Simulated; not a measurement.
# LaOs3B2, PBEsol with spin-orbit coupling: a self-consistent calculation at fixed positions

Program: an electronic-structure code (development build), plane waves with its own PAW datasets. The cell is a known structure type with other elements put in, then strained and with its atoms displaced. It was generated, and needn't be a real material.

## Input

Lengths are in Å, energies in eV and positions fractional. Keys for the starting density, mixing and convergence are left out.

```yaml
crystal:
  lattice:
    - [5.678881, 0.004801, -0.033743]
    - [-2.835283, 4.860984, 0.039771]
    - [-0.018969, 0.014864, 3.231634]
  atoms:
    - { symbol: La, position: [0.951553, 0.000738, 0.02912] }
    - { symbol: Os, position: [0.468152, 0.997388, 0.487538] }
    - { symbol: Os, position: [0.469423, 0.52642, 0.50653] }
    - { symbol: Os, position: [0.000803, 0.475917, 0.507814] }
    - { symbol: B, position: [0.309558, 0.697715, 0.998075] }
    - { symbol: B, position: [0.697655, 0.34772, 0.989377] }
kpoints:
  mp_grid: { grid: [4, 4, 6], shift: [0.0, 0.0, 0.0] }
magnetization:
  noncollinear: true
  spin_orbit: true
scf:
  occupations: { method: fermi_dirac, width: 0.0161 }
hamiltonian:
  pseudopotentials: { kind: paw_fr }
  xc: pbesol
basis:
  ecutwfc: 420
```

## Result

- Free energy: -40311.1210 eV per cell, -6718.5202 eV per atom (its zero depends on the PAW datasets)
- Energy extrapolated to zero smearing: -40311.1191 eV per cell
- Valence electrons: 65
- k-points at the start of the run: 52
- Spin: spinor wavefunctions, with every site's spin moment under 0.01 μB

Electrons near each atom are the smooth valence density's integral over a sphere (radii in Å: La 1.40, Os 1.40, B 1.15). The spheres may overlap, only waves up to 11 Å⁻¹ are summed, and the values aren't ionic charges.

| Atom | Electrons |
|---|---|
| La 1 | 8.37 |
| Os 2 | 15.01 |
| Os 3 | 14.91 |
| Os 4 | 15.17 |
| B 5 | 3.18 |
| B 6 | 2.85 |

Long-wave Fourier components of the smooth valence density, as its integral over the cell times exp(-iG·r), in electrons:

| h k l | d, Å | Re | Im |
|---|---|---|---|
| 1 0 0 | 4.908 | -6.84 | -2.82 |
| 1 -1 0 | 4.900 | -9.25 | 6.03 |
| 0 1 0 | 4.863 | -7.12 | 0.66 |
| 0 0 1 | 3.231 | -21.7 | -0.59 |
| 2 -1 0 | 2.839 | -2.76 | 2.29 |
| 1 1 0 | 2.818 | -2.61 | -2.23 |
| 1 -2 0 | 2.813 | -2.12 | -6.50 |
| 1 -1 -1 | 2.716 | 9.98 | -1.76 |
| 1 0 -1 | 2.706 | 9.96 | 4.07 |
| 0 1 1 | 2.703 | 10.2 | -2.13 |
| 1 0 1 | 2.692 | 10.0 | 4.24 |
| 0 1 -1 | 2.680 | 9.90 | 1.90 |
| 1 -1 1 | 2.679 | 9.69 | -1.93 |
| 2 0 0 | 2.454 | 20.8 | 6.93 |

This state isn't known to be the ground state.
